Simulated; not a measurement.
# Cl2N2O4H8, a composed functional: a self-consistent calculation at fixed positions

Program: an electronic-structure code (development build), plane waves with its own PAW datasets. The cell is a slab in vacuum. It was generated, and needn't be a real material.

## Input

Lengths are in Å, energies in eV and positions fractional. Keys for the starting density, mixing and convergence are left out.

```yaml
crystal:
  lattice:
    - [6.379231, 0.0, 0.0]
    - [-0.004968, -6.383286, 0.0]
    - [0.0, 0.0, 19.91521274]
  atoms:
    - { symbol: Cl, position: [0.011063, 0.510181, 0.42917561] }
    - { symbol: Cl, position: [0.496853, 0.984646, 0.56329541] }
    - { symbol: "N", position: [0.004088, 0.9821, 0.50461753] }
    - { symbol: "N", position: [0.481816, 0.488792, 0.50066128] }
    - { symbol: O, position: [0.152008, 0.360625, 0.56907603] }
    - { symbol: O, position: [0.648865, 0.157565, 0.4268094] }
    - { symbol: O, position: [0.850074, 0.629822, 0.5731906] }
    - { symbol: O, position: [0.35351, 0.842051, 0.42798336] }
    - { symbol: H, position: [0.036428, 0.149284, 0.52744912] }
    - { symbol: H, position: [0.870407, 0.040838, 0.47443985] }
    - { symbol: H, position: [0.957996, 0.843622, 0.52762058] }
    - { symbol: H, position: [0.133513, 0.982875, 0.47362711] }
    - { symbol: H, position: [0.463554, 0.637608, 0.4747862] }
    - { symbol: H, position: [0.645353, 0.531524, 0.52686214] }
    - { symbol: H, position: [0.555687, 0.392196, 0.47574469] }
    - { symbol: H, position: [0.388222, 0.458778, 0.52911232] }
kpoints:
  mp_grid: { grid: [3, 3, 1], shift: [0.0, 0.5, 0.0] }
magnetization:
  spin_polarized: false
scf:
  occupations: { method: fermi_dirac }
  lower_state_search: "off"
hamiltonian:
  pseudopotentials: { kind: paw }
  xc: { exchange: r2scan, correlation: pbesol }
efield:
  axis: 3
  dipole_correction: true
basis:
  ecutwfc: 500
```

## Result

- Free energy: -5330.5452 eV per cell, -333.1591 eV per atom (its zero depends on the PAW datasets)
- Energy extrapolated to zero smearing: -5330.1836 eV per cell
- Valence electrons: 56
- k-points at the start of the run: 5
- Spin: not polarised

Electrons near each atom are the smooth valence density's integral over a sphere (radii in Å: Cl 1.28, N 1.02, O 0.95, H 0.66). The spheres may overlap, only waves up to 11 Å⁻¹ are summed, and the values aren't ionic charges.

| Atom | Electrons |
|---|---|
| Cl 1 | 5.90 |
| Cl 2 | 5.91 |
| N 3 | 5.49 |
| N 4 | 5.79 |
| O 5 | 5.18 |
| O 6 | 5.16 |
| O 7 | 5.18 |
| O 8 | 5.16 |
| H 9 | 0.70 |
| H 10 | 0.80 |
| H 11 | 0.89 |
| H 12 | 0.92 |
| H 13 | 0.83 |
| H 14 | 0.69 |
| H 15 | 1.16 |
| H 16 | 1.35 |

Long-wave Fourier components of the smooth valence density, as its integral over the cell times exp(-iG·r), in electrons:

| h k l | d, Å | Re | Im |
|---|---|---|---|
| 0 0 1 | 19.915 | -51.6 | -0.17 |
| 0 0 2 | 9.958 | 39.6 | 0.12 |
| 0 0 3 | 6.638 | -23.4 | 0.28 |
| 0 1 0 | 6.383 | -1.55 | 0.91 |
| 1 0 0 | 6.379 | -0.16 | -0.95 |
| 0 1 1 | 6.079 | 1.22 | -2.03 |
| 0 1 -1 | 6.079 | 1.42 | 0.43 |
| 1 0 1 | 6.075 | 0.06 | 2.23 |
| 1 0 -1 | 6.075 | 0.41 | -0.30 |
| 0 1 2 | 5.374 | -0.58 | 2.76 |
| 0 1 -2 | 5.374 | -0.83 | -1.72 |
| 1 0 2 | 5.372 | -0.15 | -3.30 |
| 1 0 -2 | 5.372 | -0.70 | 1.35 |
| 0 0 4 | 4.979 | 7.12 | -0.94 |

This state isn't known to be the ground state.
